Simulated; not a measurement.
# Cu4Ga4O8, PBE +U: a self-consistent calculation at fixed positions

Program: an electronic-structure code (development build), plane waves with its own PAW datasets. The cell matches entry 4342352 of the Crystallography Open Database, at 1.007 times its volume per atom.

## Input

Lengths are in Å, energies in eV and positions fractional. Keys for the starting density, mixing and convergence are left out.

```yaml
crystal:
  lattice:
    - [5.47334002, 0.0, 0.0]
    - [0.0, 6.62623151, 0.0]
    - [0.0, 0.0, 5.28701726]
  atoms:
    - { symbol: Cu, position: [0.4414, 0.1285, 0.5046] }
    - { symbol: Cu, position: [0.5586, 0.8715, 0.0046] }
    - { symbol: Cu, position: [0.0586, 0.6285, 0.0046] }
    - { symbol: Cu, position: [0.9414, 0.3715, 0.5046] }
    - { symbol: Ga, position: [0.0782, 0.1233, 0.0] }
    - { symbol: Ga, position: [0.9218, 0.8767, 0.5] }
    - { symbol: Ga, position: [0.4218, 0.6233, 0.5] }
    - { symbol: Ga, position: [0.5782, 0.3767, 0.0] }
    - { symbol: O, position: [0.4071, 0.1408, 0.9094] }
    - { symbol: O, position: [0.5929, 0.8592, 0.4094] }
    - { symbol: O, position: [0.0929, 0.6408, 0.4094] }
    - { symbol: O, position: [0.9071, 0.3592, 0.9094] }
    - { symbol: O, position: [0.4418, 0.6002, 0.8488] }
    - { symbol: O, position: [0.5582, 0.3998, 0.3488] }
    - { symbol: O, position: [0.0582, 0.1002, 0.3488] }
    - { symbol: O, position: [0.9418, 0.8998, 0.8488] }
kpoints:
  mp_grid: { grid: [4, 3, 4], shift: [0.5, 0.5, 0.0] }
magnetization:
  spin_polarized: true
scf:
  occupations: { method: fermi_dirac }
hamiltonian:
  pseudopotentials: { kind: paw }
  xc: pbe
  hubbard:
    projectors: all-electron-ortho-atomic
    sites: [{ species: Cu, l: d, u_eff: 2.81 }]
basis:
  ecutwfc: 420
```

## Result

- Free energy: -46169.8827 eV per cell, -2885.6177 eV per atom (its zero depends on the PAW datasets)
- Energy extrapolated to zero smearing: -46169.8617 eV per cell
- Valence electrons: 176
- k-points at the start of the run: 12
- Spin: collinear, with every site's spin moment under 0.01 μB

Electrons near each atom are the smooth valence density's integral over a sphere (radii in Å: Cu 1.40, Ga 1.40, O 0.95). The spheres may overlap, only waves up to 11 Å⁻¹ are summed, and the values aren't ionic charges.

| Atom | Electrons |
|---|---|
| Cu 1 | 18.57 |
| Cu 2 | 18.57 |
| Cu 3 | 18.57 |
| Cu 4 | 18.57 |
| Ga 5 | 13.22 |
| Ga 6 | 13.22 |
| Ga 7 | 13.22 |
| Ga 8 | 13.22 |
| O 9 | 5.73 |
| O 10 | 5.73 |
| O 11 | 5.73 |
| O 12 | 5.73 |
| O 13 | 5.74 |
| O 14 | 5.74 |
| O 15 | 5.74 |
| O 16 | 5.74 |

Long-wave Fourier components of the smooth valence density, as the integral over the cell of the density times exp(-iG·r), in electrons:

| h k l | d, Å | Re | Im |
|---|---|---|---|
| 1 1 0 | 4.220 | -11.5 | 0.00 |
| 1 -1 0 | 4.220 | -11.5 | 0.00 |
| 0 1 1 | 4.133 | 0.06 | 12.0 |
| 0 1 -1 | 4.133 | -0.06 | 12.0 |
| 0 2 0 | 3.313 | 0.22 | 0.00 |
| 1 1 1 | 3.298 | -0.51 | 0.05 |
| 1 1 -1 | 3.298 | 0.51 | 0.05 |
| 1 -1 1 | 3.298 | -0.51 | 0.05 |
| 1 -1 -1 | 3.298 | 0.51 | 0.05 |
| 1 2 0 | 2.834 | -52.2 | 0.00 |
| 1 -2 0 | 2.834 | 52.2 | 0.00 |
| 2 0 0 | 2.737 | 79.7 | 0.00 |
| 0 0 2 | 2.643 | 90.1 | 27.2 |
| 2 1 0 | 2.529 | 12.2 | 0.00 |

This state isn't known to be the ground state.
